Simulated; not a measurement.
# Pr2Co2B, r2SCAN: a self-consistent calculation at fixed positions

Program: an electronic-structure code (development build), plane waves with its own PAW datasets. The cell is a crystal's, with a point defect. It was generated, and needn't be a real material.

## Input

Lengths are in Å, energies in eV and positions fractional. Keys for the starting density, mixing and convergence are left out.

```yaml
crystal:
  lattice:
    - [-1.87841, 2.797252, 4.444076]
    - [3.806467, -0.034547, 0.045575]
    - [1.825707, 3.160122, -4.714044]
  atoms:
    - { symbol: Pr, position: [0.311853, 0.809794, 0.709369] }
    - { symbol: Pr, position: [0.670283, 0.085188, 0.331801] }
    - { symbol: Co, position: [0.833079, 0.542416, 0.777071] }
    - { symbol: Co, position: [0.17597, 0.477821, 0.241804] }
    - { symbol: B, position: [0.981349, 0.983911, 0.977164] }
kpoints:
  mp_grid: { grid: [4, 5, 4], shift: [0.5, 0.0, 0.5] }
magnetization:
  spin_polarized: false
scf:
  occupations: { method: cold, width: 0.037 }
  lower_state_search: standard
hamiltonian:
  pseudopotentials: { kind: paw }
  xc: r2scan
basis:
  ecutwfc: 500
```

## Result

- Free energy: -24312.7272 eV per cell, -4862.5454 eV per atom (its zero depends on the PAW datasets)
- Energy extrapolated to zero smearing: -24312.7267 eV per cell
- Valence electrons: 63
- k-points at the start of the run: 40
- Spin: not polarised

Electrons near each atom are the smooth valence density's integral over a sphere (radii in Å: Pr 1.40, Co 1.39, B 1.15). The spheres may overlap, only waves up to 11 Å⁻¹ are summed, and the values aren't ionic charges.

| Atom | Electrons |
|---|---|
| Pr 1 | 10.41 |
| Pr 2 | 10.41 |
| Co 3 | 16.75 |
| Co 4 | 16.51 |
| B 5 | 2.44 |

Long-wave Fourier components of the smooth valence density, as its integral over the cell times exp(-iG·r), in electrons:

| h k l | d, Å | Re | Im |
|---|---|---|---|
| 0 0 1 | 5.199 | -1.46 | 1.06 |
| 1 0 0 | 4.797 | 8.75 | -0.60 |
| 1 0 -1 | 4.587 | 18.3 | -1.40 |
| 0 1 0 | 3.543 | -16.6 | 4.81 |
| 1 -1 -1 | 3.488 | -23.3 | -3.01 |
| 1 -1 0 | 3.228 | -17.3 | 2.94 |
| 0 1 1 | 3.180 | -17.7 | -0.92 |
| 1 0 1 | 2.970 | -8.45 | 1.39 |
| 1 0 -2 | 2.822 | 3.59 | 2.16 |
| 0 1 -1 | 2.727 | 7.42 | 1.90 |
| 1 -1 -2 | 2.650 | 10.7 | -0.10 |
| 2 0 -1 | 2.627 | 27.2 | 2.17 |
| 0 0 2 | 2.599 | -27.7 | 4.61 |
| 1 1 0 | 2.579 | -10.6 | 2.98 |

This state isn't known to be the ground state.
